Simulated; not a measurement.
# BPd3Fe, r2SCAN: a self-consistent calculation at fixed positions

Program: an electronic-structure code (development build), plane waves with its own PAW datasets. The cell is a known structure type with other elements put in, at an estimated volume. It was generated, and needn't be a real material.

## Input

Lengths are in Å, energies in eV and positions fractional. Keys for the starting density, mixing and convergence are left out.

```yaml
crystal:
  lattice:
    - [3.787294, 0.0, 0.0]
    - [0.0, 3.787294, 0.0]
    - [0.0, 0.0, 3.787294]
  atoms:
    - { symbol: B, position: [0.5, 0.5, 0.5] }
    - { symbol: Pd, position: [0.0, 0.5, 0.5] }
    - { symbol: Pd, position: [0.5, 0.0, 0.5] }
    - { symbol: Pd, position: [0.5, 0.5, 0.0] }
    - { symbol: Fe, position: [0.0, 0.0, 0.0] }
kpoints:
  mp_grid: { grid: [5, 5, 5], shift: [0.5, 0.5, 0.5] }
magnetization:
  spin_polarized: false
scf:
  occupations: { method: fermi_dirac }
  lower_state_search: "off"
hamiltonian:
  pseudopotentials: { kind: paw }
  xc: r2scan
basis:
  ecutwfc: 500
```

## Result

- Free energy: -25594.6444 eV per cell, -5118.9289 eV per atom (its zero depends on the PAW datasets)
- Energy extrapolated to zero smearing: -25594.5178 eV per cell
- Valence electrons: 73
- k-points at the start of the run: 10
- Spin: not polarised

Electrons near each atom are the smooth valence density's integral over a sphere (radii in Å: B 1.15, Pd 1.40, Fe 1.40). The spheres may overlap, only waves up to 11 Å⁻¹ are summed, and the values aren't ionic charges.

| Atom | Electrons |
|---|---|
| B 1 | 4.69 |
| Pd 2 | 18.21 |
| Pd 3 | 18.21 |
| Pd 4 | 18.21 |
| Fe 5 | 15.73 |

Long-wave Fourier components of the smooth valence density, as its integral over the cell times exp(-iG·r), in electrons:

| h k l | d, Å | Re | Im |
|---|---|---|---|
| 0 0 1 | 3.787 | -2.53 | 0.00 |
| 0 1 0 | 3.787 | -2.53 | 0.00 |
| 1 0 0 | 3.787 | -2.53 | 0.00 |
| 0 1 1 | 2.678 | 1.28 | 0.00 |
| 0 1 -1 | 2.678 | 1.28 | 0.00 |
| 1 0 1 | 2.678 | 1.28 | 0.00 |
| 1 0 -1 | 2.678 | 1.28 | 0.00 |
| 1 1 0 | 2.678 | 1.28 | 0.00 |
| 1 -1 0 | 2.678 | 1.28 | 0.00 |
| 1 1 1 | 2.187 | 33.5 | 0.00 |
| 1 1 -1 | 2.187 | 33.5 | 0.00 |
| 1 -1 1 | 2.187 | 33.5 | 0.00 |
| 1 -1 -1 | 2.187 | 33.5 | 0.00 |
| 0 0 2 | 1.894 | 28.7 | 0.00 |

This state isn't known to be the ground state.
